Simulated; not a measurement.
# OAs2S6K2, PBE: a self-consistent calculation at fixed positions

Program: an electronic-structure code (development build), plane waves with its own PAW datasets. The cell is a known structure type with other elements put in, then strained and with its atoms displaced. It was generated, and needn't be a real material.

## Input

Lengths are in Å, energies in eV and positions fractional. Keys for the starting density, mixing and convergence are left out.

```yaml
crystal:
  lattice:
    - [3.296119, 5.702103, 0.022074]
    - [-3.211412, 5.653197, -0.017923]
    - [0.042897, 0.00257, 6.993681]
  atoms:
    - { symbol: O, position: [0.012187, 0.978097, 0.982171] }
    - { symbol: As, position: [0.322564, 0.345968, 0.049196] }
    - { symbol: As, position: [0.668094, 0.663689, 0.9342] }
    - { symbol: S, position: [0.108233, 0.202357, 0.199112] }
    - { symbol: S, position: [0.658722, 0.098644, 0.231263] }
    - { symbol: S, position: [0.208252, 0.648345, 0.221737] }
    - { symbol: S, position: [0.907348, 0.735129, 0.768155] }
    - { symbol: S, position: [0.364204, 0.855028, 0.761254] }
    - { symbol: S, position: [0.748433, 0.391223, 0.779644] }
    - { symbol: K, position: [0.327777, 0.336791, 0.584481] }
    - { symbol: K, position: [0.649804, 0.669728, 0.361067] }
kpoints:
  mp_grid: { grid: [3, 3, 3], shift: [0.5, 0.5, 0.0] }
magnetization:
  spin_polarized: false
scf:
  occupations: { method: fermi_dirac }
  lower_state_search: "off"
hamiltonian:
  pseudopotentials: { kind: paw }
  xc: pbe
basis:
  ecutwfc: 420
```

## Result

- Free energy: -18763.5450 eV per cell, -1705.7768 eV per atom (its zero depends on the PAW datasets)
- Energy extrapolated to zero smearing: -18763.4191 eV per cell
- Valence electrons: 90
- k-points at the start of the run: 14
- Spin: not polarised

Electrons near each atom are the smooth valence density's integral over a sphere (radii in Å: O 0.95, As 1.40, S 1.32, K 1.40). The spheres may overlap, only waves up to 11 Å⁻¹ are summed, and the values aren't ionic charges.

| Atom | Electrons |
|---|---|
| O 1 | 5.18 |
| As 2 | 14.27 |
| As 3 | 14.94 |
| S 4 | 5.13 |
| S 5 | 5.12 |
| S 6 | 5.33 |
| S 7 | 5.23 |
| S 8 | 5.26 |
| S 9 | 5.62 |
| K 10 | 7.87 |
| K 11 | 7.89 |

Long-wave Fourier components of the smooth valence density, as its integral over the cell times exp(-iG·r), in electrons:

| h k l | d, Å | Re | Im |
|---|---|---|---|
| 0 0 1 | 6.993 | 24.5 | 0.13 |
| 1 0 0 | 5.682 | -11.3 | -1.04 |
| 1 1 0 | 5.677 | -11.8 | -0.52 |
| 0 1 0 | 5.609 | -14.8 | 3.34 |
| 1 0 1 | 4.434 | -5.64 | 0.30 |
| 1 1 1 | 4.409 | 6.41 | -0.99 |
| 1 1 -1 | 4.406 | -8.45 | -1.01 |
| 0 1 -1 | 4.398 | 5.24 | 3.35 |
| 1 0 -1 | 4.386 | 7.34 | 0.12 |
| 0 1 1 | 4.354 | -9.75 | -1.01 |
| 0 0 2 | 3.497 | 4.30 | 1.98 |
| 2 1 0 | 3.293 | 30.8 | 2.05 |
| 1 -1 0 | 3.253 | 29.5 | 0.41 |
| 1 2 0 | 3.251 | 29.6 | 0.36 |

This state isn't known to be the ground state.
